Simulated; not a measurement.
# F6FeSb, PBE with spin-orbit coupling: a self-consistent calculation at fixed positions

Program: an electronic-structure code (development build), plane waves with its own PAW datasets. The cell is a known structure type with other elements put in, then strained and with its atoms displaced. It was generated, and needn't be a real material.

## Input

Lengths are in Å, energies in eV and positions fractional. Keys for the starting density, mixing and convergence are left out.

```yaml
crystal:
  lattice:
    - [5.230749, -0.027929, -0.043985]
    - [-2.639562, 4.753804, -0.052775]
    - [-2.662562, 1.517117, 4.8375]
  atoms:
    - { symbol: F, position: [0.414915, 0.985525, 0.252306] }
    - { symbol: F, position: [0.017755, 0.200133, 0.24482] }
    - { symbol: F, position: [0.808085, 0.573982, 0.251254] }
    - { symbol: F, position: [0.582469, 0.027451, 0.748263] }
    - { symbol: F, position: [0.969041, 0.816034, 0.740084] }
    - { symbol: F, position: [0.183401, 0.413834, 0.753804] }
    - { symbol: Fe, position: [0.508926, 0.501944, 0.500132], spin: 4, spin_axis: [-0.46496, 0.26493, 0.84476] }
    - { symbol: Sb, position: [0.001865, 0.998333, 0.007501] }
kpoints:
  mp_grid: { grid: [4, 4, 4], shift: [0.5, 0.5, 0.0] }
magnetization:
  noncollinear: true
  spin_orbit: true
scf:
  occupations: { method: gaussian, width: 0.0413 }
hamiltonian:
  pseudopotentials: { kind: paw_fr }
  xc: pbe
basis:
  ecutwfc: 420
```

## Result

- Free energy: -15815.5488 eV per cell, -1976.9436 eV per atom (its zero depends on the PAW datasets)
- Energy extrapolated to zero smearing: -15815.5469 eV per cell
- Valence electrons: 73
- k-points at the start of the run: 64
- Spin: spinor wavefunctions
- Total spin moment of the cell: about (-2.7, -1.9, -0.2) μB

Electrons near each atom are the smooth valence density's integral over a sphere (radii in Å: F 0.96, Fe 1.40, Sb 1.40). The spheres may overlap, only waves up to 11 Å⁻¹ are summed, and the values aren't ionic charges. The spin moments are the program's own, under a smooth weight round each atom that overlaps its neighbours', so an atom can show some of a neighbour's spin and they needn't add up to the total.

| Atom | Electrons | Spin moment (x, y, z), μB |
|---|---|---|
| F 1 | 6.69 | 0.04, 0.02, 0.00 |
| F 2 | 6.66 | 0.01, 0.01, 0.00 |
| F 3 | 6.64 | 0.01, 0.01, 0.00 |
| F 4 | 6.67 | 0.03, 0.02, 0.00 |
| F 5 | 6.66 | 0.00, 0.00, 0.00 |
| F 6 | 6.65 | 0.02, 0.01, 0.00 |
| Fe 7 | 14.49 | -2.77, -1.90, -0.17 |
| Sb 8 | 13.31 | 0.10, 0.07, 0.00 |

Long-wave Fourier components of the smooth valence density, as its integral over the cell times exp(-iG·r), in electrons:

| h k l | d, Å | Re | Im |
|---|---|---|---|
| 0 0 1 | 4.838 | -2.26 | -0.51 |
| 0 1 0 | 4.547 | 3.85 | -0.89 |
| 1 -1 -1 | 4.384 | 4.37 | 0.67 |
| 1 0 0 | 4.312 | 4.17 | 1.17 |
| 1 0 -1 | 3.913 | 19.5 | -0.76 |
| 0 1 1 | 3.911 | 18.6 | -0.43 |
| 1 -1 0 | 3.886 | 18.9 | -0.78 |
| 0 1 -1 | 2.926 | 22.7 | -0.84 |
| 1 -1 -2 | 2.848 | 22.9 | 0.64 |
| 1 0 1 | 2.798 | 21.8 | -1.19 |
| 1 -2 -1 | 2.717 | 5.28 | -0.44 |
| 1 1 0 | 2.691 | 4.76 | -1.01 |
| 2 -1 -1 | 2.615 | 5.12 | -2.02 |
| 1 0 -2 | 2.482 | -7.85 | 1.56 |

This state isn't known to be the ground state.
